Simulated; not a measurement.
# PrSi2Os2B, PBE: a self-consistent calculation at fixed positions

Program: an electronic-structure code (development build), plane waves with its own PAW datasets. The cell is a crystal's, with a point defect. It was generated, and needn't be a real material.

## Input

Lengths are in Å, energies in eV and positions fractional. Keys for the starting density, mixing and convergence are left out.

```yaml
crystal:
  lattice:
    - [0.022728, 4.194209, 0.032969]
    - [4.277826, 0.022728, 0.006846]
    - [2.142146, 2.069308, -5.073687]
  atoms:
    - { symbol: Pr, position: [0.996977, 0.006914, 0.006982], spin: 2, spin_axis: [0.36411, 0.35173, -0.86239] }
    - { symbol: Si, position: [0.373906, 0.390815, 0.249525] }
    - { symbol: Si, position: [0.636772, 0.623986, 0.734184] }
    - { symbol: Os, position: [0.751363, 0.254433, 0.498502], spin: -2, spin_axis: [0.36411, 0.35173, -0.86239] }
    - { symbol: Os, position: [0.266992, 0.749558, 0.500405], spin: 2, spin_axis: [0.36411, 0.35173, -0.86239] }
    - { symbol: B, position: [0.283081, 0.548511, 0.989599] }
kpoints:
  mp_grid: { grid: [5, 5, 4], shift: [0.5, 0.5, 0.0] }
magnetization:
  noncollinear: true
  spin_orbit: false
scf:
  occupations: { method: fermi_dirac }
hamiltonian:
  pseudopotentials: { kind: paw }
  xc: pbe
basis:
  ecutwfc: 420
```

## Result

- Free energy: -31128.9822 eV per cell, -5188.1637 eV per atom (its zero depends on the PAW datasets)
- Energy extrapolated to zero smearing: -31128.8655 eV per cell
- Valence electrons: 56
- k-points at the start of the run: 51
- Spin: spinor wavefunctions
- Total spin moment of the cell: about (0.5, 0.5, -1.3) μB

Electrons near each atom are the smooth valence density's integral over a sphere (radii in Å: Pr 1.40, Si 1.40, Os 1.40, B 1.15). The spheres may overlap, only waves up to 11 Å⁻¹ are summed, and the values aren't ionic charges. The spin moments are the program's own, under a smooth weight round each atom that overlaps its neighbours', so an atom can show some of a neighbour's spin and they needn't add up to the total.

| Atom | Electrons | Spin moment (x, y, z), μB |
|---|---|---|
| Pr 1 | 10.56 | 0.59, 0.57, -1.40 |
| Si 2 | 4.52 | -0.01, -0.01, 0.02 |
| Si 3 | 4.59 | -0.01, -0.01, 0.02 |
| Os 4 | 14.98 | -0.05, -0.04, 0.11 |
| Os 5 | 14.99 | -0.04, -0.04, 0.10 |
| B 6 | 3.74 | -0.01, -0.01, 0.01 |

Long-wave Fourier components of the smooth valence density, as its integral over the cell times exp(-iG·r), in electrons:

| h k l | d, Å | Re | Im |
|---|---|---|---|
| 0 0 1 | 5.093 | -14.6 | -0.37 |
| 0 1 0 | 3.948 | 2.55 | 0.44 |
| 0 1 1 | 3.940 | 3.53 | -0.17 |
| 1 0 0 | 3.899 | 3.51 | -1.79 |
| 1 0 1 | 3.857 | 5.87 | -2.41 |
| 1 1 1 | 3.011 | -9.67 | 2.19 |
| 1 -1 0 | 2.979 | -10.5 | 2.75 |
| 0 1 -1 | 2.663 | 4.78 | 0.39 |
| 1 0 -1 | 2.659 | 6.10 | -1.18 |
| 0 1 2 | 2.655 | 4.41 | -0.26 |
| 1 0 2 | 2.619 | 4.44 | -1.53 |
| 1 1 0 | 2.607 | 20.5 | -0.11 |
| 1 -1 -1 | 2.581 | 19.3 | 0.94 |
| 1 1 2 | 2.577 | 19.8 | -0.33 |

This state isn't known to be the ground state. An open f shell has many self-consistent states, and a run often ends in a higher one.
